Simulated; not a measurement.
# B4Pd4Dy4, a composed functional: a self-consistent calculation at fixed positions

Program: an electronic-structure code (development build), plane waves with its own PAW datasets. The cell is a known structure type with other elements put in, at an estimated volume. It was generated, and needn't be a real material.

## Input

Lengths are in Å, energies in eV and positions fractional. Keys for the starting density, mixing and convergence are left out.

```yaml
crystal:
  lattice:
    - [0.0, 4.909678, 3.706188]
    - [0.0, -4.909678, 3.706188]
    - [5.670955, 0.0, -3.706188]
  atoms:
    - { symbol: B, position: [0.698, 0.314, 0.966] }
    - { symbol: B, position: [0.348, 0.732, 0.034] }
    - { symbol: B, position: [0.482, 0.598, 0.534] }
    - { symbol: B, position: [0.064, 0.948, 0.466] }
    - { symbol: Pd, position: [0.8667, 0.53984, 0.73014] }
    - { symbol: Pd, position: [0.8097, 0.13656, 0.26986] }
    - { symbol: Pd, position: [0.88656, 0.0597, 0.76986] }
    - { symbol: Pd, position: [0.28984, 0.1167, 0.23014] }
    - { symbol: Dy, position: [0.64864, 0.6168, 0.26544] }
    - { symbol: Dy, position: [0.35136, 0.3832, 0.73456] }
    - { symbol: Dy, position: [0.1332, 0.60136, 0.23456] }
    - { symbol: Dy, position: [0.3668, 0.89864, 0.76544] }
kpoints:
  mp_grid: { grid: [4, 4, 3], shift: [0.5, 0.5, 0.5] }
magnetization:
  spin_polarized: false
scf:
  occupations: { method: fermi_dirac }
  lower_state_search: "off"
hamiltonian:
  pseudopotentials: { kind: paw }
  xc:
    exchange: { pbe: { weight: 1.0, kappa: 0.66, mu: 0.2584 } }
    correlation: { pbe: { weight: 1.0, beta: 0.0702 } }
basis:
  ecutwfc: 420
```

## Result

- Free energy: -71171.3120 eV per cell, -5930.9427 eV per atom (its zero depends on the PAW datasets)
- Energy extrapolated to zero smearing: -71170.0274 eV per cell
- Valence electrons: 164
- k-points at the start of the run: 16
- Spin: not polarised

Electrons near each atom are the smooth valence density's integral over a sphere (radii in Å: B 1.15, Pd 1.40, Dy 1.40). The spheres may overlap, only waves up to 11 Å⁻¹ are summed, and the values aren't ionic charges.

| Atom | Electrons |
|---|---|
| B 1 | 2.73 |
| B 2 | 2.73 |
| B 3 | 2.73 |
| B 4 | 2.73 |
| Pd 5 | 17.08 |
| Pd 6 | 17.08 |
| Pd 7 | 17.08 |
| Pd 8 | 17.08 |
| Dy 9 | 18.23 |
| Dy 10 | 18.23 |
| Dy 11 | 18.23 |
| Dy 12 | 18.23 |

Long-wave Fourier components of the smooth valence density, as its integral over the cell times exp(-iG·r), in electrons:

| h k l | d, Å | Re | Im |
|---|---|---|---|
| 0 1 0 | 5.245 | -4.74 | -1.64 |
| 0 1 -1 | 5.245 | 1.64 | -4.74 |
| 1 0 0 | 5.245 | 1.64 | -4.74 |
| 1 0 -1 | 5.245 | -4.74 | -1.64 |
| 1 -1 1 | 3.712 | -7.68 | 0.00 |
| 1 -1 -1 | 3.712 | -7.68 | 0.00 |
| 1 0 1 | 3.186 | 2.66 | -6.26 |
| 1 0 -2 | 3.186 | 6.26 | 2.66 |
| 0 1 1 | 3.186 | 6.26 | 2.66 |
| 0 1 -2 | 3.186 | 2.66 | -6.26 |
| 1 1 0 | 3.102 | 3.28 | -6.85 |
| 1 1 -2 | 3.102 | 3.28 | -6.85 |
| 0 2 -1 | 2.958 | 54.8 | -18.0 |
| 2 0 -1 | 2.958 | 54.8 | -18.0 |

This state isn't known to be the ground state.
